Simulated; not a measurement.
# Fe2PrGe2, PBE: a self-consistent calculation at fixed positions

Program: an electronic-structure code (development build), plane waves with its own PAW datasets. The cell is strained, with displaced atoms. It was generated, and needn't be a real material.

## Input

Lengths are in Å, energies in eV and positions fractional. Keys for the starting density, mixing and convergence are left out.

```yaml
crystal:
  lattice:
    - [-0.051697, 4.067196, -0.097067]
    - [4.177995, -0.051697, 0.042605]
    - [2.007779, 2.133901, -5.39154]
  atoms:
    - { symbol: Fe, position: [0.853638, 0.289623, 0.443167] }
    - { symbol: Fe, position: [0.265398, 0.751564, 0.510276] }
    - { symbol: Pr, position: [0.930515, 0.915691, 0.997135] }
    - { symbol: Ge, position: [0.369311, 0.441648, 0.241453] }
    - { symbol: Ge, position: [0.687151, 0.658091, 0.747558] }
kpoints:
  mp_grid: { grid: [5, 5, 4], shift: [0.0, 0.0, 0.5] }
magnetization:
  spin_polarized: false
scf:
  occupations: { method: fermi_dirac, width: 0.0241 }
  lower_state_search: "off"
hamiltonian:
  pseudopotentials: { kind: paw }
  xc: pbe
basis:
  ecutwfc: 420
```

## Result

- Free energy: -24483.5087 eV per cell, -4896.7017 eV per atom (its zero depends on the PAW datasets)
- Energy extrapolated to zero smearing: -24483.4923 eV per cell
- Valence electrons: 73
- k-points at the start of the run: 50
- Spin: not polarised

Electrons near each atom are the smooth valence density's integral over a sphere (radii in Å: Fe 1.40, Pr 1.40, Ge 1.40). The spheres may overlap, only waves up to 11 Å⁻¹ are summed, and the values aren't ionic charges.

| Atom | Electrons |
|---|---|
| Fe 1 | 16.00 |
| Fe 2 | 15.78 |
| Pr 3 | 10.59 |
| Ge 4 | 13.77 |
| Ge 5 | 13.32 |

Long-wave Fourier components of the smooth valence density, as the integral over the cell of the density times exp(-iG·r), in electrons:

| h k l | d, Å | Re | Im |
|---|---|---|---|
| 0 0 1 | 5.359 | -17.5 | -3.91 |
| 0 1 0 | 3.917 | -12.9 | 9.68 |
| 0 1 1 | 3.866 | -9.57 | 7.91 |
| 1 0 1 | 3.860 | -13.4 | 6.45 |
| 1 0 0 | 3.741 | 1.70 | 2.65 |
| 1 -1 0 | 2.948 | 1.75 | 7.44 |
| 1 1 1 | 2.877 | -1.00 | 3.79 |
| 1 0 2 | 2.748 | 10.5 | 1.53 |
| 0 1 -1 | 2.742 | 21.6 | -3.35 |
| 0 1 2 | 2.689 | 23.4 | 0.29 |
| 0 0 2 | 2.679 | 5.02 | 4.54 |
| 1 -1 1 | 2.637 | 31.4 | -1.41 |
| 1 0 -1 | 2.623 | 9.88 | 3.75 |
| 1 1 2 | 2.556 | 24.8 | -1.84 |

This state isn't known to be the ground state. Spin polarisation was switched off, and a magnetic state may lie much lower.
